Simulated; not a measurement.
# Si6Ni6Y3, PBE: a self-consistent calculation at fixed positions

Program: an electronic-structure code (development build), plane waves with its own PAW datasets. The cell is a slab in vacuum. It was generated, and needn't be a real material.

## Input

Lengths are in Å, energies in eV and positions fractional. Keys for the starting density, mixing and convergence are left out.

```yaml
crystal:
  lattice:
    - [3.970641, 0.0, 0.0]
    - [2.033089, -5.141887, 0.0]
    - [0.0, 0.0, 23.515721]
  atoms:
    - { symbol: Si, position: [0.274574, 0.443589, 0.099516] }
    - { symbol: Si, position: [0.131999, 0.723143, 0.265011] }
    - { symbol: Si, position: [0.986463, 0.986104, 0.424418] }
    - { symbol: Si, position: [0.479959, 0.003435, 0.14603] }
    - { symbol: Si, position: [0.345886, 0.252378, 0.304011] }
    - { symbol: Si, position: [0.246935, 0.568696, 0.455124] }
    - { symbol: Ni, position: [0.75289, 0.658476, 0.085612] }
    - { symbol: Ni, position: [0.513297, 0.931851, 0.244109] }
    - { symbol: Ni, position: [0.408412, 0.246813, 0.401502] }
    - { symbol: Ni, position: [0.241073, 0.57361, 0.001311] }
    - { symbol: Ni, position: [0.124977, 0.773394, 0.163956] }
    - { symbol: Ni, position: [0.948402, 0.076496, 0.320111] }
    - { symbol: "Y", position: [0.910564, 0.108914, 0.05015] }
    - { symbol: "Y", position: [0.883011, 0.343485, 0.201108] }
    - { symbol: "Y", position: [0.647163, 0.67027, 0.366819] }
kpoints:
  mp_grid: { grid: [5, 4, 1], shift: [0.5, 0.0, 0.0] }
magnetization:
  spin_polarized: false
scf:
  occupations: { method: gaussian, width: 0.1879 }
  lower_state_search: "off"
hamiltonian:
  pseudopotentials: { kind: paw }
  xc: pbe
basis:
  ecutwfc: 420
```

## Result

- Free energy: -50403.6249 eV per cell, -3360.2417 eV per atom (its zero depends on the PAW datasets)
- Energy extrapolated to zero smearing: -50403.5213 eV per cell
- Valence electrons: 165
- k-points at the start of the run: 11
- Spin: not polarised

Electrons near each atom are the smooth valence density's integral over a sphere (radii in Å: Si 1.40, Ni 1.38, Y 1.40). The spheres may overlap, only waves up to 11 Å⁻¹ are summed, and the values aren't ionic charges.

| Atom | Electrons |
|---|---|
| Si 1 | 4.03 |
| Si 2 | 3.65 |
| Si 3 | 3.43 |
| Si 4 | 3.71 |
| Si 5 | 3.92 |
| Si 6 | 3.48 |
| Ni 7 | 17.99 |
| Ni 8 | 18.09 |
| Ni 9 | 18.00 |
| Ni 10 | 17.23 |
| Ni 11 | 17.97 |
| Ni 12 | 18.08 |
| Y 13 | 8.86 |
| Y 14 | 8.94 |
| Y 15 | 8.95 |

Long-wave Fourier components of the smooth valence density, as the integral over the cell of the density times exp(-iG·r), in electrons:

| h k l | d, Å | Re | Im |
|---|---|---|---|
| 0 0 1 | 23.516 | 23.9 | -107 |
| 0 0 2 | 11.758 | -7.55 | -3.34 |
| 0 0 3 | 7.839 | 21.5 | -26.6 |
| 0 0 4 | 5.879 | -5.87 | -5.08 |
| 0 1 0 | 5.142 | 6.22 | 15.5 |
| 0 1 1 | 5.023 | -11.4 | 10.0 |
| 0 1 -1 | 5.023 | -28.4 | 51.4 |
| 0 1 2 | 4.711 | -2.41 | 11.6 |
| 0 1 -2 | 4.711 | -68.5 | -11.7 |
| 0 0 5 | 4.703 | 21.0 | -5.13 |
| 0 1 3 | 4.299 | -3.53 | 5.86 |
| 0 1 -3 | 4.299 | 1.65 | -36.3 |
| 0 0 6 | 3.919 | -0.54 | -14.3 |
| 0 1 4 | 3.870 | 2.23 | -3.14 |

This state isn't known to be the ground state. Spin polarisation was switched off, and a magnetic state may lie much lower.
